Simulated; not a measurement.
# F6Ge2Na, r2SCAN: a self-consistent calculation at fixed positions

Program: an electronic-structure code (development build), plane waves with its own PAW datasets. The cell is a known structure type with other elements put in, at an estimated volume. It was generated, and needn't be a real material.

## Input

Lengths are in Å, energies in eV and positions fractional. Keys for the starting density, mixing and convergence are left out.

```yaml
crystal:
  lattice:
    - [5.179667, 0.0, 0.0]
    - [-2.589833, 4.485727, 0.0]
    - [0.0, 0.0, 4.846837]
  atoms:
    - { symbol: F, position: [0.333, 0.0, 0.24] }
    - { symbol: F, position: [0.0, 0.333, 0.24] }
    - { symbol: F, position: [0.667, 0.667, 0.24] }
    - { symbol: F, position: [0.0, 0.667, 0.76] }
    - { symbol: F, position: [0.667, 0.0, 0.76] }
    - { symbol: F, position: [0.333, 0.333, 0.76] }
    - { symbol: Ge, position: [0.3333, 0.6667, 0.5] }
    - { symbol: Ge, position: [0.6667, 0.3333, 0.5] }
    - { symbol: Na, position: [0.0, 0.0, 0.0] }
kpoints:
  mp_grid: { grid: [4, 4, 4], shift: [0.0, 0.0, 0.0] }
magnetization:
  spin_polarized: false
scf:
  occupations: { method: fermi_dirac }
  lower_state_search: "off"
hamiltonian:
  pseudopotentials: { kind: paw }
  xc: r2scan
basis:
  ecutwfc: 500
```

## Result

- Free energy: -14954.2273 eV per cell, -1661.5808 eV per atom (its zero depends on the PAW datasets)
- Energy extrapolated to zero smearing: -14954.1752 eV per cell
- Valence electrons: 79
- k-points at the start of the run: 24
- Spin: not polarised

Electrons near each atom are the smooth valence density's integral over a sphere (radii in Å: F 0.96, Ge 1.40, Na 1.40). The spheres may overlap, only waves up to 11 Å⁻¹ are summed, and the values aren't ionic charges.

| Atom | Electrons |
|---|---|
| F 1 | 6.71 |
| F 2 | 6.71 |
| F 3 | 6.71 |
| F 4 | 6.71 |
| F 5 | 6.71 |
| F 6 | 6.71 |
| Ge 7 | 12.67 |
| Ge 8 | 12.67 |
| Na 9 | 9.02 |

Long-wave Fourier components of the smooth valence density, as its integral over the cell times exp(-iG·r), in electrons:

| h k l | d, Å | Re | Im |
|---|---|---|---|
| 0 0 1 | 4.847 | -12.8 | 0.00 |
| 0 1 0 | 4.486 | -3.57 | 0.00 |
| 1 0 0 | 4.486 | -3.57 | 0.00 |
| 1 -1 0 | 4.486 | -3.58 | 0.00 |
| 0 1 1 | 3.292 | 16.8 | 0.00 |
| 0 1 -1 | 3.292 | 16.8 | 0.00 |
| 1 0 1 | 3.292 | 16.8 | 0.00 |
| 1 0 -1 | 3.292 | 16.8 | 0.00 |
| 1 -1 1 | 3.292 | 16.9 | 0.00 |
| 1 -1 -1 | 3.292 | 16.9 | 0.00 |
| 1 1 0 | 2.590 | 8.73 | 0.00 |
| 2 -1 0 | 2.590 | 8.73 | 0.00 |
| 1 -2 0 | 2.590 | 8.73 | 0.00 |
| 0 0 2 | 2.423 | -5.46 | 0.00 |

This state isn't known to be the ground state.
